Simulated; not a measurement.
# SnSe4Cu2Zn, PBE with spin-orbit coupling: a self-consistent calculation at fixed positions

Program: an electronic-structure code (development build), plane waves with its own PAW datasets. The cell matches entry 1531983 of the Crystallography Open Database, at 1.036 times its volume per atom.

## Input

Lengths are in Å, energies in eV and positions fractional. Keys for the starting density, mixing and convergence are left out.

```yaml
crystal:
  lattice:
    - [0.0, 5.754825, 0.0]
    - [5.754825, 0.0, 0.0]
    - [2.877413, 2.877413, -5.735299]
  atoms:
    - { symbol: Sn, position: [0.5, 0.5, 0.0] }
    - { symbol: Se, position: [0.6301, 0.6301, 0.2572] }
    - { symbol: Se, position: [0.3699, 0.8873, 0.7428] }
    - { symbol: Se, position: [0.1127, 0.1127, 0.2572] }
    - { symbol: Se, position: [0.8873, 0.3699, 0.7428] }
    - { symbol: Cu, position: [0.75, 0.25, 0.5], spin: 1, spin_axis: [0.40917, 0.40917, -0.81557] }
    - { symbol: Cu, position: [0.25, 0.75, 0.5], spin: 1, spin_axis: [0.40917, 0.40917, -0.81557] }
    - { symbol: Zn, position: [0.0, 0.0, 0.0] }
kpoints:
  mp_grid: { grid: [4, 4, 3], shift: [0.0, 0.0, 0.5] }
magnetization:
  noncollinear: true
  spin_orbit: true
scf:
  occupations: { method: cold, width: 0.0141 }
hamiltonian:
  pseudopotentials: { kind: paw_fr }
  xc: pbe
basis:
  ecutwfc: 420
```

## Result

- Free energy: -44476.5106 eV per cell, -5559.5638 eV per atom (its zero depends on the PAW datasets)
- Energy extrapolated to zero smearing: -44476.5106 eV per cell
- Valence electrons: 128
- k-points at the start of the run: 26
- Spin: spinor wavefunctions, with every site's spin moment under 0.01 μB

Electrons near each atom are the smooth valence density's integral over a sphere (radii in Å: Sn 1.40, Se 1.40, Cu 1.40, Zn 1.40). The spheres may overlap, only waves up to 11 Å⁻¹ are summed, and the values aren't ionic charges.

| Atom | Electrons |
|---|---|
| Sn 1 | 12.25 |
| Se 2 | 15.09 |
| Se 3 | 15.09 |
| Se 4 | 15.09 |
| Se 5 | 15.09 |
| Cu 6 | 18.50 |
| Cu 7 | 18.50 |
| Zn 8 | 11.31 |

Long-wave Fourier components of the smooth valence density, as its integral over the cell times exp(-iG·r), in electrons:

| h k l | d, Å | Re | Im |
|---|---|---|---|
| 0 0 1 | 5.735 | -15.3 | 0.00 |
| 0 1 1 | 5.144 | 1.29 | 0.00 |
| 1 0 1 | 5.144 | 1.29 | 0.00 |
| 0 1 0 | 5.144 | 1.29 | 0.00 |
| 1 0 0 | 5.144 | 1.29 | 0.00 |
| 1 -1 0 | 4.069 | -12.9 | 0.00 |
| 1 1 1 | 4.069 | -12.9 | 0.00 |
| 1 1 2 | 3.319 | 48.0 | 46.1 |
| 1 -1 1 | 3.319 | 48.0 | -46.1 |
| 1 -1 -1 | 3.319 | 48.0 | 46.1 |
| 1 1 0 | 3.319 | 48.0 | -46.1 |
| 0 1 2 | 3.185 | -1.61 | 0.00 |
| 1 0 2 | 3.185 | -1.61 | 0.00 |
| 0 1 -1 | 3.185 | -1.61 | 0.00 |

This state isn't known to be the ground state.
